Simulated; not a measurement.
# O2, PBE: a self-consistent calculation at fixed positions

Program: an electronic-structure code (development build), plane waves with its own PAW datasets. The system is an isolated atom, molecule or cluster in a periodic box.

## Input

Lengths are in Å, energies in eV and positions fractional. Keys for the starting density, mixing and convergence are left out.

```yaml
crystal:
  lattice:
    - [9.281335, 0.0, 0.0]
    - [0.0, 9.836796, 0.0]
    - [0.0, 0.0, 8.292064]
  atoms:
    - { symbol: O, position: [0.884581, 0.800808, 0.57459] }
    - { symbol: O, position: [0.010514, 0.707016, 0.606697] }
kpoints:
  mp_grid: { grid: [1, 1, 1], shift: [0.0, 0.0, 0.0] }
magnetization:
  spin_polarized: false
scf:
  occupations: { method: fermi_dirac }
  lower_state_search: "off"
hamiltonian:
  pseudopotentials: { kind: paw }
  xc: pbe
basis:
  ecutwfc: 420
```

## Result

- Free energy: -1127.4522 eV per cell, -563.7261 eV per atom (its zero depends on the PAW datasets)
- Energy extrapolated to zero smearing: -1127.3136 eV per cell
- Valence electrons: 12
- k-points at the start of the run: 1
- Spin: not polarised

Electrons near each atom are the smooth valence density's integral over a sphere (radii in Å: O 0.95). The spheres may overlap, only waves up to 11 Å⁻¹ are summed, and the values aren't ionic charges.

| Atom | Electrons |
|---|---|
| O 1 | 5.25 |
| O 2 | 5.25 |

Long-wave Fourier components of the smooth valence density, as its integral over the cell times exp(-iG·r), in electrons:

| h k l | d, Å | Re | Im |
|---|---|---|---|
| 0 1 0 | 9.837 | 0.27 | 11.1 |
| 1 0 0 | 9.281 | 10.1 | 3.44 |
| 0 0 1 | 8.292 | -9.55 | 6.11 |
| 1 1 0 | 6.751 | -3.32 | 10.5 |
| 1 -1 0 | 6.751 | 2.98 | -8.06 |
| 0 1 1 | 6.340 | -6.04 | -8.94 |
| 0 1 -1 | 6.340 | 5.26 | -8.69 |
| 1 0 1 | 6.184 | -9.37 | 2.29 |
| 1 0 -1 | 6.184 | -6.52 | -8.21 |
| 1 1 1 | 5.235 | -2.71 | -10.0 |
| 1 1 -1 | 5.235 | 8.10 | -6.78 |
| 1 -1 1 | 5.235 | 1.59 | 7.29 |
| 1 -1 -1 | 5.235 | -7.02 | 5.31 |
| 0 2 0 | 4.918 | -8.65 | 0.43 |

This state isn't known to be the ground state.
